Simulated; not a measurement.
# SnLuAu, a composed functional: a self-consistent calculation at fixed positions

Program: an electronic-structure code (development build), plane waves with its own PAW datasets. The cell is strained, with displaced atoms. It was generated, and needn't be a real material.

## Input

Lengths are in Å, energies in eV and positions fractional. Keys for the starting density, mixing and convergence are left out.

```yaml
crystal:
  lattice:
    - [-0.000314, 3.351141, 3.377875]
    - [3.342568, -0.002092, 3.379653]
    - [3.352479, 3.362829, -0.012003]
  atoms:
    - { symbol: Sn, position: [0.043437, 0.939958, 0.993969] }
    - { symbol: Lu, position: [0.548424, 0.516686, 0.529153] }
    - { symbol: Au, position: [0.271656, 0.185407, 0.234466] }
kpoints:
  mp_grid: { grid: [5, 5, 5], shift: [0.0, 0.5, 0.0] }
magnetization:
  spin_polarized: false
scf:
  occupations: { method: fermi_dirac, width: 0.1048 }
  lower_state_search: "off"
hamiltonian:
  pseudopotentials: { kind: paw }
  xc: { exchange: r2scan, correlation: pbesol }
basis:
  ecutwfc: 500
```

## Result

- Free energy: -33982.4673 eV per cell, -11327.4891 eV per atom (its zero depends on the PAW datasets)
- Energy extrapolated to zero smearing: -33982.4619 eV per cell
- Valence electrons: 58
- k-points at the start of the run: 63
- Spin: not polarised

Electrons near each atom are the smooth valence density's integral over a sphere (radii in Å: Sn 1.40, Lu 1.40, Au 1.40). The spheres may overlap, only waves up to 11 Å⁻¹ are summed, and the values aren't ionic charges.

| Atom | Electrons |
|---|---|
| Sn 1 | 12.32 |
| Lu 2 | 22.88 |
| Au 3 | 18.06 |

Long-wave Fourier components of the smooth valence density, as the integral over the cell of the density times exp(-iG·r), in electrons:

| h k l | d, Å | Re | Im |
|---|---|---|---|
| 0 0 1 | 3.897 | -7.84 | -10.2 |
| 0 1 0 | 3.881 | -4.52 | -7.27 |
| 1 0 0 | 3.879 | -10.9 | -10.8 |
| 1 1 1 | 3.878 | -11.5 | 25.5 |
| 1 1 0 | 3.385 | 13.3 | -9.81 |
| 1 0 1 | 3.358 | 12.0 | -10.1 |
| 0 1 1 | 3.348 | 14.4 | -7.78 |
| 0 1 -1 | 2.389 | 29.4 | 6.07 |
| 1 0 -1 | 2.384 | 29.5 | -5.84 |
| 2 1 1 | 2.379 | 24.4 | -10.3 |
| 1 2 1 | 2.377 | 23.3 | 0.10 |
| 1 1 2 | 2.374 | 24.9 | -5.08 |
| 1 -1 0 | 2.367 | 27.1 | -11.4 |
| 1 1 -1 | 2.042 | -5.90 | -3.84 |

This state isn't known to be the ground state.
